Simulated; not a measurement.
# Ge4Rh4Tb2, r2SCAN: a self-consistent calculation at fixed positions

Program: an electronic-structure code (development build), plane waves with its own PAW datasets. The cell matches entry 1538021 of the Crystallography Open Database, at 0.996 times its volume per atom.

## Input

Lengths are in Å, energies in eV and positions fractional. Keys for the starting density, mixing and convergence are left out.

```yaml
crystal:
  lattice:
    - [0.0, 0.0, 10.26546534]
    - [4.11217765, 0.0, 0.0]
    - [0.0, 4.11217765, 0.0]
  atoms:
    - { symbol: Ge, position: [0.38, 0.0, 0.0] }
    - { symbol: Ge, position: [0.88, 0.5, 0.5] }
    - { symbol: Ge, position: [0.12, 0.5, 0.5] }
    - { symbol: Ge, position: [0.62, 0.0, 0.0] }
    - { symbol: Rh, position: [0.25, 0.0, 0.5] }
    - { symbol: Rh, position: [0.75, 0.5, 0.0] }
    - { symbol: Rh, position: [0.25, 0.5, 0.0] }
    - { symbol: Rh, position: [0.75, 0.0, 0.5] }
    - { symbol: Tb, position: [0.0, 0.0, 0.0] }
    - { symbol: Tb, position: [0.5, 0.5, 0.5] }
kpoints:
  mp_grid: { grid: [2, 5, 5], shift: [0.0, 0.5, 0.5] }
magnetization:
  spin_polarized: true
scf:
  occupations: { method: fermi_dirac }
hamiltonian:
  pseudopotentials: { kind: paw }
  xc: r2scan
basis:
  ecutwfc: 500
```

## Result

- Free energy: -62796.1402 eV per cell, -6279.6140 eV per atom (its zero depends on the PAW datasets)
- Energy extrapolated to zero smearing: -62796.0584 eV per cell
- Valence electrons: 162
- k-points at the start of the run: 26 (the crystal's symmetry wasn't imposed)
- Spin: collinear
- Total spin moment of the cell: about 0.0 μB

Electrons near each atom are the smooth valence density's integral over a sphere (radii in Å: Ge 1.40, Rh 1.40, Tb 1.40). The spheres may overlap, only waves up to 11 Å⁻¹ are summed, and the values aren't ionic charges. The spin moments are the program's own, from other spheres that don't overlap.

| Atom | Electrons | Spin moment, μB |
|---|---|---|
| Ge 1 | 13.45 | 0.00 |
| Ge 2 | 13.45 | 0.00 |
| Ge 3 | 13.45 | 0.00 |
| Ge 4 | 13.45 | 0.00 |
| Rh 5 | 16.50 | -0.01 |
| Rh 6 | 16.50 | 0.01 |
| Rh 7 | 16.50 | 0.01 |
| Rh 8 | 16.50 | -0.01 |
| Tb 9 | 16.70 | -6.02 |
| Tb 10 | 16.70 | 6.02 |

Long-wave Fourier components of the smooth valence density, as its integral over the cell times exp(-iG·r), in electrons:

| h k l | d, Å | Re | Im |
|---|---|---|---|
| 2 0 0 | 5.133 | -23.7 | 0.00 |
| 1 0 1 | 3.817 | -4.88 | 0.00 |
| 1 0 -1 | 3.817 | -4.88 | 0.00 |
| 1 1 0 | 3.817 | -4.88 | 0.00 |
| 1 -1 0 | 3.817 | -4.88 | 0.00 |
| 0 1 1 | 2.908 | 18.5 | 0.00 |
| 0 1 -1 | 2.908 | 18.5 | 0.00 |
| 3 0 1 | 2.630 | 43.3 | 0.00 |
| 3 0 -1 | 2.630 | 43.3 | 0.00 |
| 3 1 0 | 2.630 | 43.3 | 0.00 |
| 3 -1 0 | 2.630 | 43.3 | 0.00 |
| 4 0 0 | 2.566 | 21.7 | 0.00 |
| 2 1 1 | 2.530 | 58.3 | 0.00 |
| 2 1 -1 | 2.530 | 58.3 | 0.00 |

This state isn't known to be the ground state. An open f shell has many self-consistent states, and a run often ends in a higher one.
